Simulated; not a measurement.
# Au2YB2, PBE: a self-consistent calculation at fixed positions

Program: an electronic-structure code (development build), plane waves with its own PAW datasets. The cell is a known structure type with other elements put in, then strained and with its atoms displaced. It was generated, and needn't be a real material.

## Input

Lengths are in Å, energies in eV and positions fractional. Keys for the starting density, mixing and convergence are left out.

```yaml
crystal:
  lattice:
    - [0.052047, 3.99388, 0.022869]
    - [4.062313, 0.052047, -0.009512]
    - [2.068578, 1.995563, -4.870899]
  atoms:
    - { symbol: Au, position: [0.744812, 0.243891, 0.504147] }
    - { symbol: Au, position: [0.250367, 0.737902, 0.491649] }
    - { symbol: "Y", position: [0.007688, 0.992789, 0.012394] }
    - { symbol: B, position: [0.399489, 0.412237, 0.209274] }
    - { symbol: B, position: [0.61802, 0.622897, 0.769039] }
kpoints:
  mp_grid: { grid: [5, 5, 4], shift: [0.5, 0.0, 0.0] }
magnetization:
  spin_polarized: false
scf:
  occupations: { method: fermi_dirac }
  lower_state_search: "off"
hamiltonian:
  pseudopotentials: { kind: paw }
  xc: pbe
basis:
  ecutwfc: 420
```

## Result

- Free energy: -30459.0949 eV per cell, -6091.8190 eV per atom (its zero depends on the PAW datasets)
- Energy extrapolated to zero smearing: -30459.0538 eV per cell
- Valence electrons: 55
- k-points at the start of the run: 51
- Spin: not polarised

Electrons near each atom are the smooth valence density's integral over a sphere (radii in Å: Au 1.40, Y 1.40, B 1.15). The spheres may overlap, only waves up to 11 Å⁻¹ are summed, and the values aren't ionic charges.

| Atom | Electrons |
|---|---|
| Au 1 | 18.02 |
| Au 2 | 18.03 |
| Y 3 | 8.80 |
| B 4 | 2.48 |
| B 5 | 2.50 |

Long-wave Fourier components of the smooth valence density, as its integral over the cell times exp(-iG·r), in electrons:

| h k l | d, Å | Re | Im |
|---|---|---|---|
| 0 0 1 | 4.877 | -22.4 | -0.98 |
| 0 1 1 | 3.756 | 5.43 | 0.02 |
| 0 1 0 | 3.743 | 3.18 | 0.58 |
| 1 0 0 | 3.710 | 3.24 | -0.18 |
| 1 0 1 | 3.680 | 3.06 | -0.87 |
| 1 1 1 | 2.885 | -15.1 | -2.59 |
| 1 -1 0 | 2.811 | -14.9 | 0.61 |
| 0 1 2 | 2.544 | 3.16 | -0.61 |
| 1 0 -1 | 2.535 | 6.14 | 0.03 |
| 0 1 -1 | 2.532 | 4.50 | 0.36 |
| 1 0 2 | 2.507 | 6.04 | -0.72 |
| 1 1 0 | 2.488 | 23.7 | 1.33 |
| 1 1 2 | 2.478 | 23.3 | 1.25 |
| 1 -1 -1 | 2.448 | 23.0 | -1.11 |

This state isn't known to be the ground state.
